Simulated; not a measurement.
# Co2P2, r2SCAN +U: a self-consistent calculation at fixed positions

Program: an electronic-structure code (development build), plane waves with its own PAW datasets. The cell is a known structure type with other elements put in, at an estimated volume. It was generated, and needn't be a real material.

## Input

Lengths are in Å, energies in eV and positions fractional. Keys for the starting density, mixing and convergence are left out.

```yaml
crystal:
  lattice:
    - [5.01714039, 2.50857019, 2.50857019]
    - [2.50857019, 5.01714039, 2.50857019]
    - [2.50857019, 2.50857019, 5.01714039]
  atoms:
    - { symbol: Co, position: [0.0, 0.0, 0.0], spin: 4.0 }
    - { symbol: Co, position: [0.5, 0.5, 0.5], spin: 4.0 }
    - { symbol: P, position: [0.25, 0.25, 0.25] }
    - { symbol: P, position: [0.75, 0.75, 0.75] }
kpoints:
  mp_grid: { grid: [6, 6, 6], shift: [0.0, 0.0, 0.0] }
magnetization:
  spin_polarized: true
scf:
  occupations: { method: fermi_dirac }
hamiltonian:
  pseudopotentials: { kind: paw }
  xc: r2scan
  hubbard:
    projectors: all-electron-ortho-atomic
    sites: [{ species: Co, l: d, u_eff: 2.43 }]
basis:
  ecutwfc: 500
```

## Result

- Free energy: -11778.3716 eV per cell, -2944.5929 eV per atom (its zero depends on the PAW datasets)
- Energy extrapolated to zero smearing: -11778.3520 eV per cell
- Valence electrons: 44
- k-points at the start of the run: 32
- Spin: collinear
- Total spin moment of the cell: about 4.1 μB

Electrons near each atom are the smooth valence density's integral over a sphere (radii in Å: Co 1.39, P 1.39). The spheres may overlap, only waves up to 11 Å⁻¹ are summed, and the values aren't ionic charges. The spin moments are the program's own, from other spheres that don't overlap.

| Atom | Electrons | Spin moment, μB |
|---|---|---|
| Co 1 | 16.36 | 2.27 |
| Co 2 | 16.36 | 2.27 |
| P 3 | 4.55 | -0.19 |
| P 4 | 4.55 | -0.19 |

Long-wave Fourier components of the smooth valence density, as its integral over the cell times exp(-iG·r), in electrons:

| h k l | d, Å | Re | Im |
|---|---|---|---|
| 0 1 1 | 2.897 | 21.2 | 0.00 |
| 1 0 1 | 2.897 | 21.2 | 0.00 |
| 1 1 0 | 2.897 | 21.2 | 0.00 |
| 2 2 2 | 2.897 | 21.3 | 0.00 |
| 1 1 2 | 2.509 | 24.6 | 0.00 |
| 1 2 1 | 2.509 | 24.6 | 0.00 |
| 2 1 1 | 2.509 | 24.6 | 0.00 |
| 0 1 -1 | 1.774 | 17.1 | 0.00 |
| 1 0 -1 | 1.774 | 17.1 | 0.00 |
| 1 -1 0 | 1.774 | 17.1 | 0.00 |
| 2 3 3 | 1.774 | 17.3 | 0.00 |
| 3 2 3 | 1.774 | 17.3 | 0.00 |
| 3 3 2 | 1.774 | 17.3 | 0.00 |
| 0 0 2 | 1.513 | 14.6 | 0.00 |

This state isn't known to be the ground state.
